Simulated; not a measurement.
# Ba2CoCu3O7, PBE +U: a self-consistent calculation at fixed positions

Program: an electronic-structure code (development build), plane waves with its own PAW datasets. The cell is disordered. It was generated, and needn't be a real material.

## Input

Lengths are in Å, energies in eV and positions fractional. Keys for the starting density, mixing and convergence are left out.

```yaml
crystal:
  lattice:
    - [5.653966, -0.573635, -0.173267]
    - [0.318418, 5.12811, 0.025895]
    - [0.727916, 0.826319, 5.720593]
  atoms:
    - { symbol: Ba, position: [0.906518, 0.695589, 0.094196] }
    - { symbol: Ba, position: [0.336064, 0.434269, 0.437701] }
    - { symbol: Co, position: [0.662014, 0.176474, 0.139548] }
    - { symbol: Cu, position: [0.776277, 0.950775, 0.508488] }
    - { symbol: Cu, position: [0.821123, 0.411735, 0.576964] }
    - { symbol: Cu, position: [0.061268, 0.236589, 0.8861] }
    - { symbol: O, position: [0.411567, 0.894076, 0.663959] }
    - { symbol: O, position: [0.286127, 0.127502, 0.135978] }
    - { symbol: O, position: [0.607077, 0.702131, 0.788465] }
    - { symbol: O, position: [0.428433, 0.697878, 0.027777] }
    - { symbol: O, position: [0.267923, 0.581062, 0.838725] }
    - { symbol: O, position: [0.418699, 0.011787, 0.912623] }
    - { symbol: O, position: [0.498442, 0.399905, 0.890425] }
kpoints:
  mp_grid: { grid: [3, 4, 3], shift: [0.0, 0.0, 0.0] }
magnetization:
  spin_polarized: false
scf:
  occupations: { method: gaussian, width: 0.2157 }
  lower_state_search: "off"
hamiltonian:
  pseudopotentials: { kind: paw }
  xc: pbe
  hubbard:
    projectors: all-electron-ortho-atomic
    sites:
      - { species: Co, l: d, u: 3.88, j: 0.46 }
      - { species: Cu, l: d, u: 1.96, j: 0.76 }
basis:
  ecutwfc: 420
```

## Result

- Free energy: -40841.1675 eV per cell, -3141.6283 eV per atom (its zero depends on the PAW datasets)
- Energy extrapolated to zero smearing: -40841.0775 eV per cell
- Valence electrons: 136
- k-points at the start of the run: 19
- Spin: not polarised

Electrons near each atom are the smooth valence density's integral over a sphere (radii in Å: Ba 1.40, Co 1.39, Cu 1.40, O 0.95). The spheres may overlap, only waves up to 11 Å⁻¹ are summed, and the values aren't ionic charges.

| Atom | Electrons |
|---|---|
| Ba 1 | 7.52 |
| Ba 2 | 7.49 |
| Co 3 | 16.69 |
| Cu 4 | 18.54 |
| Cu 5 | 18.48 |
| Cu 6 | 18.71 |
| O 7 | 5.54 |
| O 8 | 5.58 |
| O 9 | 5.65 |
| O 10 | 5.63 |
| O 11 | 5.63 |
| O 12 | 5.52 |
| O 13 | 5.57 |

Eigenvalues of the Hubbard occupation matrices (for one spin):

- Co 3 3d: 0.51 0.68 0.91 0.96 0.96
- Cu 4 3d: 0.95 0.97 0.98 0.99 0.99
- Cu 5 3d: 0.97 0.98 0.99 0.99 0.99
- Cu 6 3d: 0.94 0.97 0.99 0.99 0.99

Long-wave Fourier components of the smooth valence density, as its integral over the cell times exp(-iG·r), in electrons:

| h k l | d, Å | Re | Im |
|---|---|---|---|
| 0 0 1 | 5.734 | 8.65 | 17.7 |
| 1 0 0 | 5.660 | -5.01 | 22.2 |
| 0 1 0 | 5.070 | 2.74 | -22.4 |
| 1 0 1 | 4.216 | -1.28 | -21.1 |
| 0 1 1 | 4.136 | -0.70 | -22.0 |
| 1 -1 0 | 3.878 | -8.42 | 19.7 |
| 1 0 -1 | 3.863 | -14.0 | -33.0 |
| 1 1 0 | 3.682 | -2.86 | -6.06 |
| 0 1 -1 | 3.531 | 4.18 | -0.51 |
| 1 1 1 | 3.372 | 29.2 | -12.4 |
| 1 -1 -1 | 3.308 | 15.7 | -5.84 |
| 1 -1 1 | 3.125 | -11.0 | 2.52 |
| 1 1 -1 | 2.881 | -25.6 | -3.11 |
| 0 0 2 | 2.867 | 23.8 | -8.00 |

This state isn't known to be the ground state.
